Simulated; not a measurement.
# Rb2B2H8, r2SCAN: a self-consistent calculation at fixed positions

Program: an electronic-structure code (development build), plane waves with its own PAW datasets. The cell is a slab in vacuum. It was generated, and needn't be a real material.

## Input

Lengths are in Å, energies in eV and positions fractional. Keys for the starting density, mixing and convergence are left out.

```yaml
crystal:
  lattice:
    - [5.100694, 0.0, 0.0]
    - [2.461654, -4.699559, 0.0]
    - [0.0, 0.0, 20.7753439]
  atoms:
    - { symbol: Rb, position: [0.943569, 0.533044, 0.52239983] }
    - { symbol: Rb, position: [0.302271, 0.811811, 0.42228034] }
    - { symbol: B, position: [0.284323, 0.890429, 0.57002179] }
    - { symbol: B, position: [0.602608, 0.159069, 0.47200208] }
    - { symbol: H, position: [0.27883, 0.104117, 0.56714196] }
    - { symbol: H, position: [0.464282, 0.137382, 0.43213809] }
    - { symbol: H, position: [0.833603, 0.51567, 0.40913884] }
    - { symbol: H, position: [0.840738, 0.965364, 0.48509447] }
    - { symbol: H, position: [0.504067, 0.705208, 0.59086117] }
    - { symbol: H, position: [0.471784, 0.23078, 0.51782479] }
    - { symbol: H, position: [0.158769, 0.872253, 0.53564668] }
    - { symbol: H, position: [0.659087, 0.357986, 0.46430938] }
kpoints:
  mp_grid: { grid: [4, 4, 1], shift: [0.0, 0.0, 0.0] }
magnetization:
  spin_polarized: false
scf:
  occupations: { method: fermi_dirac, width: 0.1057 }
  lower_state_search: "off"
hamiltonian:
  pseudopotentials: { kind: paw }
  xc: r2scan
efield:
  axis: 3
  dipole_correction: true
basis:
  ecutwfc: 500
```

## Result

- Free energy: -6994.6663 eV per cell, -582.8889 eV per atom (its zero depends on the PAW datasets)
- Energy extrapolated to zero smearing: -6994.6256 eV per cell
- Valence electrons: 32
- k-points at the start of the run: 10
- Spin: not polarised

Electrons near each atom are the smooth valence density's integral over a sphere (radii in Å: Rb 1.40, B 1.15, H 0.66). The spheres may overlap, only waves up to 11 Å⁻¹ are summed, and the values aren't ionic charges.

| Atom | Electrons |
|---|---|
| Rb 1 | 7.57 |
| Rb 2 | 7.53 |
| B 3 | 3.56 |
| B 4 | 3.85 |
| H 5 | 0.87 |
| H 6 | 0.87 |
| H 7 | 0.61 |
| H 8 | 0.83 |
| H 9 | 0.82 |
| H 10 | 0.87 |
| H 11 | 1.00 |
| H 12 | 0.79 |

Long-wave Fourier components of the smooth valence density, as its integral over the cell times exp(-iG·r), in electrons:

| h k l | d, Å | Re | Im |
|---|---|---|---|
| 0 0 1 | 20.775 | -29.5 | -2.20 |
| 0 0 2 | 10.388 | 22.9 | 3.50 |
| 0 0 3 | 6.925 | -14.2 | -3.40 |
| 0 0 4 | 5.194 | 5.87 | 2.02 |
| 0 1 0 | 4.700 | 0.11 | 5.42 |
| 0 1 1 | 4.584 | 1.10 | -5.28 |
| 0 1 -1 | 4.584 | -0.79 | -3.80 |
| 1 0 0 | 4.518 | -0.26 | -3.83 |
| 1 1 0 | 4.447 | -0.40 | -4.79 |
| 1 0 1 | 4.415 | -0.77 | 4.36 |
| 1 0 -1 | 4.415 | 0.53 | 1.71 |
| 1 1 1 | 4.349 | 0.69 | 1.70 |
| 1 1 -1 | 4.349 | 0.85 | 5.98 |
| 0 1 2 | 4.282 | -2.36 | 3.67 |

This state isn't known to be the ground state.
